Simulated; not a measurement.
# CuHoO2, PBE0: a self-consistent calculation at fixed positions

Program: an electronic-structure code (development build), plane waves with its own PAW datasets. The cell is a known structure type with other elements put in, at an estimated volume. It was generated, and needn't be a real material.

## Input

Lengths are in Å, energies in eV and positions fractional. Keys for the starting density, mixing and convergence are left out.

```yaml
crystal:
  lattice:
    - [3.67541261, 0.0, 0.0]
    - [-1.83770581, 3.18300322, 0.0]
    - [0.0, -2.1219985, 5.46993509]
  atoms:
    - { symbol: Cu, position: [0.0, 0.0, 0.0], spin: 1.0 }
    - { symbol: Ho, position: [0.5, 0.0, 0.5], spin: -4.0 }
    - { symbol: O, position: [0.108, 0.216, 0.324] }
    - { symbol: O, position: [0.892, 0.784, 0.676] }
kpoints:
  mp_grid: { grid: [4, 4, 2], shift: [0, 0, 0] }
magnetization:
  spin_polarized: true
scf:
  occupations: { method: cold, width: 0.024 }
hamiltonian:
  pseudopotentials: { kind: paw }
  xc: pbe0
basis:
  ecutwfc: 420
```

## Result

The hybrid ran on the mesh above. Its free energy and density were then corrected to a 6×6×4 mesh, by adding the change that a PBE run showed between the two meshes.

- Free energy: -19081.6425 eV per cell, -4770.4106 eV per atom (its zero depends on the PAW datasets)
- Valence electrons: 52
- Spin: collinear
- Total spin moment of the cell: about -4.0 μB

Electrons near each atom are the smooth valence density's integral over a sphere (radii in Å: Cu 1.40, Ho 1.40, O 0.95). The spheres may overlap, only waves up to 11 Å⁻¹ are summed, and the values aren't ionic charges. The spin moments are the program's own, from other spheres that don't overlap.

| Atom | Electrons | Spin moment, μB |
|---|---|---|
| Cu 1 | 19.35 | 0.00 |
| Ho 2 | 18.70 | -3.96 |
| O 3 | 5.79 | 0.00 |
| O 4 | 5.79 | 0.00 |

Long-wave Fourier components of the smooth valence density, as its integral over the cell times exp(-iG·r), in electrons:

| h k l | d, Å | Re | Im |
|---|---|---|---|
| 0 0 1 | 5.470 | -5.44 | 0.00 |
| 0 1 -1 | 3.125 | 8.38 | 0.00 |
| 1 0 0 | 3.125 | 8.38 | 0.00 |
| 1 -1 0 | 3.125 | 8.38 | 0.00 |
| 1 0 -1 | 2.967 | 29.7 | 0.00 |
| 1 -1 1 | 2.967 | 29.7 | 0.00 |
| 0 1 0 | 2.967 | 29.7 | 0.00 |
| 0 0 2 | 2.735 | 21.6 | 0.00 |
| 0 1 -2 | 2.515 | 17.8 | 0.00 |
| 1 0 1 | 2.515 | 17.8 | 0.00 |
| 1 -1 -1 | 2.515 | 17.8 | 0.00 |
| 1 0 -2 | 2.285 | -5.20 | 0.00 |
| 1 -1 2 | 2.285 | -5.20 | 0.00 |
| 0 1 1 | 2.285 | -5.20 | 0.00 |

This state isn't known to be the ground state. A hybrid can settle in a wrong state on a partly filled d or f shell, so these values are doubtful.
